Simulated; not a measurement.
# AuF6Si, r2SCAN: a self-consistent calculation at fixed positions

Program: an electronic-structure code (development build), plane waves with its own PAW datasets. The cell is a known structure type with other elements put in, at an estimated volume. It was generated, and needn't be a real material.

## Input

Lengths are in Å, energies in eV and positions fractional. Keys for the starting density, mixing and convergence are left out.

```yaml
crystal:
  lattice:
    - [2.510065, 4.347553, 0.0]
    - [-2.510065, 4.347553, 0.0]
    - [0.0, -2.898369, 4.643791]
  atoms:
    - { symbol: Au, position: [0.0, 0.0, 0.0] }
    - { symbol: F, position: [0.234, 0.644, 0.745] }
    - { symbol: F, position: [0.867, 0.234, 0.745] }
    - { symbol: F, position: [0.644, 0.867, 0.745] }
    - { symbol: F, position: [0.766, 0.356, 0.255] }
    - { symbol: F, position: [0.133, 0.766, 0.255] }
    - { symbol: F, position: [0.356, 0.133, 0.255] }
    - { symbol: Si, position: [0.5, 0.5, 0.5] }
kpoints:
  mp_grid: { grid: [4, 4, 4], shift: [0.0, 0.0, 0.0] }
magnetization:
  spin_polarized: false
scf:
  occupations: { method: fermi_dirac }
  lower_state_search: "off"
hamiltonian:
  pseudopotentials: { kind: paw }
  xc: r2scan
basis:
  ecutwfc: 500
```

## Result

- Free energy: -18654.8110 eV per cell, -2331.8514 eV per atom (its zero depends on the PAW datasets)
- Energy extrapolated to zero smearing: -18654.7420 eV per cell
- Valence electrons: 65
- k-points at the start of the run: 14
- Spin: not polarised

Electrons near each atom are the smooth valence density's integral over a sphere (radii in Å: Au 1.40, F 0.96, Si 1.40). The spheres may overlap, only waves up to 11 Å⁻¹ are summed, and the values aren't ionic charges.

| Atom | Electrons |
|---|---|
| Au 1 | 18.99 |
| F 2 | 6.80 |
| F 3 | 6.80 |
| F 4 | 6.80 |
| F 5 | 6.80 |
| F 6 | 6.80 |
| F 7 | 6.80 |
| Si 8 | 3.60 |

Long-wave Fourier components of the smooth valence density, as its integral over the cell times exp(-iG·r), in electrons:

| h k l | d, Å | Re | Im |
|---|---|---|---|
| 0 0 1 | 4.644 | 11.8 | 0.00 |
| 0 1 0 | 4.150 | 14.5 | 0.00 |
| 1 0 0 | 4.150 | 14.5 | 0.00 |
| 1 1 -1 | 4.150 | 14.5 | 0.00 |
| 0 1 -1 | 3.688 | 21.0 | 0.00 |
| 1 0 -1 | 3.688 | 21.0 | 0.00 |
| 1 1 0 | 3.688 | 21.0 | 0.00 |
| 0 1 1 | 2.718 | 5.63 | 0.00 |
| 1 0 1 | 2.718 | 5.63 | 0.00 |
| 1 1 -2 | 2.718 | 5.63 | 0.00 |
| 1 2 -1 | 2.510 | -2.98 | 0.00 |
| 1 -1 0 | 2.510 | -2.98 | 0.00 |
| 2 1 -1 | 2.510 | -2.98 | 0.00 |
| 0 1 -2 | 2.346 | 7.07 | 0.00 |

This state isn't known to be the ground state.
